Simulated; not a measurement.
# C2S4, PBEsol: a self-consistent calculation at fixed positions

Program: an electronic-structure code (development build), plane waves with its own PAW datasets. The cell matches entry 1506830 of the Crystallography Open Database, at 1.049 times its volume per atom.

## Input

Lengths are in Å, energies in eV and positions fractional. Keys for the starting density, mixing and convergence are left out.

```yaml
crystal:
  lattice:
    - [2.954575, 2.649535, 0.0]
    - [2.954575, -2.649535, 0.0]
    - [0.0, 0.0, -8.176014]
  atoms:
    - { symbol: C, position: [0.0, 0.0, 0.0] }
    - { symbol: C, position: [0.5, 0.5, 0.5] }
    - { symbol: S, position: [0.2237, 0.7763, 0.8732] }
    - { symbol: S, position: [0.2763, 0.7237, 0.3732] }
    - { symbol: S, position: [0.7763, 0.2237, 0.1268] }
    - { symbol: S, position: [0.7237, 0.2763, 0.6268] }
kpoints:
  mp_grid: { grid: [5, 5, 3], shift: [0.5, 0.5, 0.5] }
magnetization:
  spin_polarized: false
scf:
  occupations: { method: fermi_dirac }
  lower_state_search: "off"
hamiltonian:
  pseudopotentials: { kind: paw }
  xc: pbesol
basis:
  ecutwfc: 420
```

## Result

- Free energy: -4030.4370 eV per cell, -671.7395 eV per atom (its zero depends on the PAW datasets)
- Energy extrapolated to zero smearing: -4030.4370 eV per cell
- Valence electrons: 32
- k-points at the start of the run: 18
- Spin: not polarised

Electrons near each atom are the smooth valence density's integral over a sphere (radii in Å: C 1.06, S 1.32). The spheres may overlap, only waves up to 11 Å⁻¹ are summed, and the values aren't ionic charges.

| Atom | Electrons |
|---|---|
| C 1 | 4.23 |
| C 2 | 4.23 |
| S 3 | 5.64 |
| S 4 | 5.64 |
| S 5 | 5.64 |
| S 6 | 5.64 |

Long-wave Fourier components of the smooth valence density, as its integral over the cell times exp(-iG·r), in electrons:

| h k l | d, Å | Re | Im |
|---|---|---|---|
| 0 0 2 | 4.088 | 5.59 | 0.00 |
| 0 1 1 | 3.553 | 6.76 | 0.00 |
| 0 1 -1 | 3.553 | 6.76 | 0.00 |
| 1 0 1 | 3.553 | 6.76 | 0.00 |
| 1 0 -1 | 3.553 | 6.76 | 0.00 |
| 1 1 0 | 2.955 | 14.2 | 0.00 |
| 0 1 2 | 2.839 | -9.11 | 0.00 |
| 0 1 -2 | 2.839 | 9.11 | 0.00 |
| 1 0 2 | 2.839 | 9.11 | 0.00 |
| 1 0 -2 | 2.839 | -9.11 | 0.00 |
| 1 -1 0 | 2.650 | -3.73 | 0.00 |
| 1 -1 1 | 2.521 | 1.99 | 0.00 |
| 1 -1 -1 | 2.521 | -1.99 | 0.00 |
| 1 1 2 | 2.395 | 3.37 | 0.00 |

This state isn't known to be the ground state.
